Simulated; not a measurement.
# H9N3Mg3, r2SCAN: a self-consistent calculation at fixed positions

Program: an electronic-structure code (development build), plane waves with its own PAW datasets. The cell is a known structure type with other elements put in, at an estimated volume. It was generated, and needn't be a real material.

## Input

Lengths are in Å, energies in eV and positions fractional. Keys for the starting density, mixing and convergence are left out.

```yaml
crystal:
  lattice:
    - [2.545202, 4.408417, 0.0]
    - [-2.545202, 4.408417, 0.0]
    - [-2.545202, 1.46947, 6.071926]
  atoms:
    - { symbol: H, position: [0.6976, 0.0188, 0.6788] }
    - { symbol: H, position: [0.2836, 0.0188, 0.6788] }
    - { symbol: H, position: [0.6976, 0.6048, 0.6788] }
    - { symbol: H, position: [0.7164, 0.9812, 0.3212] }
    - { symbol: H, position: [0.3024, 0.9812, 0.3212] }
    - { symbol: H, position: [0.3024, 0.3952, 0.3212] }
    - { symbol: H, position: [0.5, 0.5, 0.0] }
    - { symbol: H, position: [0.0, 0.5, 0.0] }
    - { symbol: H, position: [0.5, 0.0, 0.0] }
    - { symbol: "N", position: [0.0, 0.0, 0.0] }
    - { symbol: "N", position: [0.2111, 0.5778, 0.6333] }
    - { symbol: "N", position: [0.7889, 0.4222, 0.3667] }
    - { symbol: Mg, position: [0.5, 0.0, 0.5] }
    - { symbol: Mg, position: [0.376, 0.248, 0.128] }
    - { symbol: Mg, position: [0.624, 0.752, 0.872] }
kpoints:
  mp_grid: { grid: [4, 5, 3], shift: [0.5, 0.5, 0.5] }
magnetization:
  spin_polarized: false
scf:
  occupations: { method: fermi_dirac }
  lower_state_search: "off"
hamiltonian:
  pseudopotentials: { kind: paw }
  xc: r2scan
basis:
  ecutwfc: 500
```

## Result

- Free energy: -7046.5310 eV per cell, -469.7687 eV per atom (its zero depends on the PAW datasets)
- Energy extrapolated to zero smearing: -7046.3245 eV per cell
- Valence electrons: 54
- k-points at the start of the run: 30
- Spin: not polarised

Electrons near each atom are the smooth valence density's integral over a sphere (radii in Å: H 0.66, N 1.02, Mg 1.40). The spheres may overlap, only waves up to 11 Å⁻¹ are summed, and the values aren't ionic charges.

| Atom | Electrons |
|---|---|
| H 1 | 0.65 |
| H 2 | 0.65 |
| H 3 | 0.65 |
| H 4 | 0.65 |
| H 5 | 0.65 |
| H 6 | 0.65 |
| H 7 | 0.68 |
| H 8 | 0.68 |
| H 9 | 0.68 |
| N 10 | 4.05 |
| N 11 | 4.04 |
| N 12 | 4.04 |
| Mg 13 | 10.24 |
| Mg 14 | 9.87 |
| Mg 15 | 9.87 |

Long-wave Fourier components of the smooth valence density, as its integral over the cell times exp(-iG·r), in electrons:

| h k l | d, Å | Re | Im |
|---|---|---|---|
| 0 0 1 | 6.072 | 2.29 | 0.00 |
| 0 1 1 | 4.285 | -16.1 | 0.00 |
| 1 0 0 | 4.285 | -16.1 | 0.00 |
| 1 1 0 | 4.285 | -16.1 | 0.00 |
| 0 1 0 | 3.968 | 6.35 | 0.00 |
| 1 0 -1 | 3.968 | 6.36 | 0.00 |
| 1 1 1 | 3.968 | 6.36 | 0.00 |
| 0 1 2 | 3.167 | -1.66 | 0.00 |
| 1 0 1 | 3.167 | -1.66 | 0.00 |
| 1 1 -1 | 3.167 | -1.65 | 0.00 |
| 0 0 2 | 3.036 | 8.47 | 0.00 |
| 0 1 -1 | 2.808 | 10.8 | 0.00 |
| 1 0 -2 | 2.808 | 10.8 | 0.00 |
| 1 1 2 | 2.808 | 10.8 | 0.00 |

This state isn't known to be the ground state.
